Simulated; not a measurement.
# Ru4Ti4, PBE: a self-consistent calculation at fixed positions

Program: an electronic-structure code (development build), plane waves with its own PAW datasets. The cell is strained, with displaced atoms. It was generated, and needn't be a real material.

## Input

Lengths are in Å, energies in eV and positions fractional. Keys for the starting density, mixing and convergence are left out.

```yaml
crystal:
  lattice:
    - [6.201027, 0.038584, -0.089382]
    - [0.038584, 6.229646, -0.01045]
    - [-0.044691, -0.005225, 2.991128]
  atoms:
    - { symbol: Ru, position: [0.007236, 0.006181, 0.008087] }
    - { symbol: Ru, position: [0.998102, 0.498839, 0.019603] }
    - { symbol: Ru, position: [0.496557, 0.002823, 0.034686] }
    - { symbol: Ru, position: [0.50282, 0.508148, 0.999381] }
    - { symbol: Ti, position: [0.241989, 0.257443, 0.517368] }
    - { symbol: Ti, position: [0.25619, 0.758217, 0.480871] }
    - { symbol: Ti, position: [0.754463, 0.25486, 0.509073] }
    - { symbol: Ti, position: [0.742936, 0.741722, 0.521371] }
kpoints:
  mp_grid: { grid: [3, 3, 6], shift: [0.0, 0.5, 0.0] }
magnetization:
  spin_polarized: false
scf:
  occupations: { method: fermi_dirac }
  lower_state_search: "off"
hamiltonian:
  pseudopotentials: { kind: paw }
  xc: pbe
basis:
  ecutwfc: 420
```

## Result

- Free energy: -33519.1109 eV per cell, -4189.8889 eV per atom (its zero depends on the PAW datasets)
- Energy extrapolated to zero smearing: -33519.0664 eV per cell
- Valence electrons: 112
- k-points at the start of the run: 28
- Spin: not polarised

Electrons near each atom are the smooth valence density's integral over a sphere (radii in Å: Ru 1.40, Ti 1.40). The spheres may overlap, only waves up to 11 Å⁻¹ are summed, and the values aren't ionic charges.

| Atom | Electrons |
|---|---|
| Ru 1 | 15.32 |
| Ru 2 | 15.36 |
| Ru 3 | 15.32 |
| Ru 4 | 15.37 |
| Ti 5 | 11.27 |
| Ti 6 | 11.27 |
| Ti 7 | 11.24 |
| Ti 8 | 11.24 |

Long-wave Fourier components of the smooth valence density, as its integral over the cell times exp(-iG·r), in electrons:

| h k l | d, Å | Re | Im |
|---|---|---|---|
| 0 1 0 | 6.229 | -0.80 | -0.19 |
| 1 0 0 | 6.199 | -0.06 | -0.52 |
| 1 1 0 | 4.421 | -0.08 | -4.56 |
| 1 -1 0 | 4.367 | -0.04 | 0.47 |
| 0 2 0 | 3.115 | 9.95 | -0.85 |
| 2 0 0 | 3.099 | 9.95 | -1.02 |
| 0 0 1 | 2.990 | 9.31 | -2.43 |
| 1 2 0 | 2.797 | 1.67 | 0.38 |
| 2 1 0 | 2.789 | 0.26 | -0.34 |
| 1 -2 0 | 2.769 | -1.56 | -1.07 |
| 2 -1 0 | 2.761 | 0.72 | -0.14 |
| 1 0 -1 | 2.725 | 1.56 | -0.72 |
| 0 1 -1 | 2.699 | -0.59 | 1.39 |
| 0 1 1 | 2.692 | 1.31 | -1.47 |

This state isn't known to be the ground state.
